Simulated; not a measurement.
# Hg4Br4S4Cu4, r2SCAN: a self-consistent calculation at fixed positions

Program: an electronic-structure code (development build), plane waves with its own PAW datasets. The cell is a slab in vacuum. It was generated, and needn't be a real material.

## Input

Lengths are in Å, energies in eV and positions fractional. Keys for the starting density, mixing and convergence are left out.

```yaml
crystal:
  lattice:
    - [4.330552, 0.0, 0.0]
    - [-0.070564, 10.242201, 0.0]
    - [0.0, 0.0, 24.47801272]
  atoms:
    - { symbol: Hg, position: [0.555174, 0.296748, 0.53068686] }
    - { symbol: Hg, position: [0.507184, 0.765294, 0.35926269] }
    - { symbol: Br, position: [0.023824, 0.281832, 0.44176064] }
    - { symbol: Br, position: [0.038633, 0.782151, 0.45742562] }
    - { symbol: Hg, position: [0.594398, 0.554377, 0.63799657] }
    - { symbol: Hg, position: [0.589766, 0.065784, 0.63996751] }
    - { symbol: S, position: [0.562805, 0.512021, 0.54029881] }
    - { symbol: S, position: [0.514583, 0.527497, 0.3493345] }
    - { symbol: S, position: [0.496617, 0.988878, 0.34725041] }
    - { symbol: S, position: [0.560723, 0.0626, 0.53768088] }
    - { symbol: Br, position: [0.067995, 0.314499, 0.65274959] }
    - { symbol: Br, position: [0.075658, 0.803916, 0.62339829] }
    - { symbol: Cu, position: [0.055141, 0.61772, 0.52921494], spin: 1.0 }
    - { symbol: Cu, position: [0.005918, 0.429505, 0.361634], spin: 1.0 }
    - { symbol: Cu, position: [0.02136, 0.086465, 0.36761838], spin: -1.0 }
    - { symbol: Cu, position: [0.056025, 0.964107, 0.52705059], spin: -1.0 }
kpoints:
  mp_grid: { grid: [4, 2, 1], shift: [0.5, 0.0, 0.0] }
magnetization:
  spin_polarized: true
scf:
  occupations: { method: fermi_dirac }
hamiltonian:
  pseudopotentials: { kind: paw }
  xc: r2scan
efield:
  axis: 3
  dipole_correction: true
basis:
  ecutwfc: 500
```

## Result

- Free energy: -96631.5271 eV per cell, -6039.4704 eV per atom (its zero depends on the PAW datasets)
- Energy extrapolated to zero smearing: -96631.3733 eV per cell
- Valence electrons: 208
- k-points at the start of the run: 4
- Spin: collinear

Electrons near each atom are the smooth valence density's integral over a sphere (radii in Å: Hg 1.40, Br 1.40, S 1.32, Cu 1.40). The spheres may overlap, only waves up to 11 Å⁻¹ are summed, and the values aren't ionic charges. The spin moments are the program's own, from other spheres that don't overlap.

| Atom | Electrons | Spin moment, μB |
|---|---|---|
| Hg 1 | 18.71 | 0.00 |
| Hg 2 | 18.60 | -0.01 |
| Br 3 | 6.08 | -0.03 |
| Br 4 | 6.12 | 0.00 |
| Hg 5 | 18.42 | 0.00 |
| Hg 6 | 18.43 | -0.04 |
| S 7 | 5.51 | 0.00 |
| S 8 | 5.24 | -0.12 |
| S 9 | 5.32 | -0.05 |
| S 10 | 5.34 | -0.06 |
| Br 11 | 5.97 | -0.01 |
| Br 12 | 5.97 | -0.01 |
| Cu 13 | 18.26 | -0.01 |
| Cu 14 | 18.21 | -0.18 |
| Cu 15 | 18.11 | -0.10 |
| Cu 16 | 18.25 | -0.01 |

Long-wave Fourier components of the smooth valence density, as its integral over the cell times exp(-iG·r), in electrons:

| h k l | d, Å | Re | Im |
|---|---|---|---|
| 0 0 1 | 24.478 | -160 | -3.52 |
| 0 0 2 | 12.239 | 52.2 | -2.02 |
| 0 1 0 | 10.242 | -1.42 | -1.61 |
| 0 1 1 | 9.448 | 5.38 | -0.33 |
| 0 1 -1 | 9.448 | -3.84 | 3.36 |
| 0 0 3 | 8.159 | 37.3 | 18.4 |
| 0 1 2 | 7.855 | -3.22 | 1.68 |
| 0 1 -2 | 7.855 | 4.12 | -4.13 |
| 0 1 3 | 6.382 | -2.70 | -2.30 |
| 0 1 -3 | 6.382 | 1.03 | 3.71 |
| 0 0 4 | 6.120 | -52.7 | -38.9 |
| 0 1 4 | 5.253 | 5.46 | 2.61 |
| 0 1 -4 | 5.253 | -5.65 | -2.20 |
| 0 2 0 | 5.121 | 29.1 | -15.4 |

This state isn't known to be the ground state.
